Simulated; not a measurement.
# Br3Be2, PBE: a self-consistent calculation at fixed positions

Program: an electronic-structure code (development build), plane waves with its own PAW datasets. The cell is a crystal's, with a point defect. It was generated, and needn't be a real material.

## Input

Lengths are in Å, energies in eV and positions fractional. Keys for the starting density, mixing and convergence are left out.

```yaml
crystal:
  lattice:
    - [-0.095947, -0.025443, 5.498152]
    - [5.492545, -0.010917, -0.096397]
    - [2.784048, 5.36302, -2.821155]
  atoms:
    - { symbol: Br, position: [0.88843, 0.901338, 0.775107] }
    - { symbol: Br, position: [0.386897, 0.32869, 0.775335] }
    - { symbol: Br, position: [0.616736, 0.65997, 0.240148] }
    - { symbol: Be, position: [0.281683, 0.985845, 0.01696] }
    - { symbol: Be, position: [0.759237, 0.003044, 0.004555] }
kpoints:
  mp_grid: { grid: [4, 4, 4], shift: [0.5, 0.0, 0.5] }
magnetization:
  spin_polarized: false
scf:
  occupations: { method: fermi_dirac, width: 0.0271 }
  lower_state_search: "off"
hamiltonian:
  pseudopotentials: { kind: paw }
  xc: pbe
basis:
  ecutwfc: 420
```

## Result

- Free energy: -8537.1329 eV per cell, -1707.4266 eV per atom (its zero depends on the PAW datasets)
- Energy extrapolated to zero smearing: -8537.1225 eV per cell
- Valence electrons: 25
- k-points at the start of the run: 32
- Spin: not polarised

Electrons near each atom are the smooth valence density's integral over a sphere (radii in Å: Br 1.40, Be 1.31). The spheres may overlap, only waves up to 11 Å⁻¹ are summed, and the values aren't ionic charges.

| Atom | Electrons |
|---|---|
| Br 1 | 6.13 |
| Br 2 | 6.14 |
| Br 3 | 6.15 |
| Be 4 | 2.02 |
| Be 5 | 1.81 |

Long-wave Fourier components of the smooth valence density, as its integral over the cell times exp(-iG·r), in electrons:

| h k l | d, Å | Re | Im |
|---|---|---|---|
| 0 0 1 | 5.356 | 4.53 | 4.97 |
| 1 0 -1 | 4.908 | -3.62 | -3.54 |
| 0 1 0 | 4.894 | 1.34 | 2.77 |
| 0 1 1 | 4.878 | 7.98 | 4.29 |
| 1 0 0 | 4.871 | -3.76 | 3.28 |
| 1 -1 -1 | 3.954 | -0.90 | -4.05 |
| 1 1 0 | 3.818 | -0.58 | 3.82 |
| 1 -1 -2 | 3.186 | -9.25 | -1.60 |
| 1 -1 0 | 3.175 | 8.99 | -0.03 |
| 1 1 -1 | 3.122 | 8.91 | 0.14 |
| 1 1 1 | 3.095 | -8.80 | 1.36 |
| 1 0 -2 | 3.007 | 1.79 | -2.16 |
| 0 1 -1 | 2.999 | -2.41 | -2.32 |
| 0 1 2 | 2.987 | 2.02 | -1.08 |

This state isn't known to be the ground state.
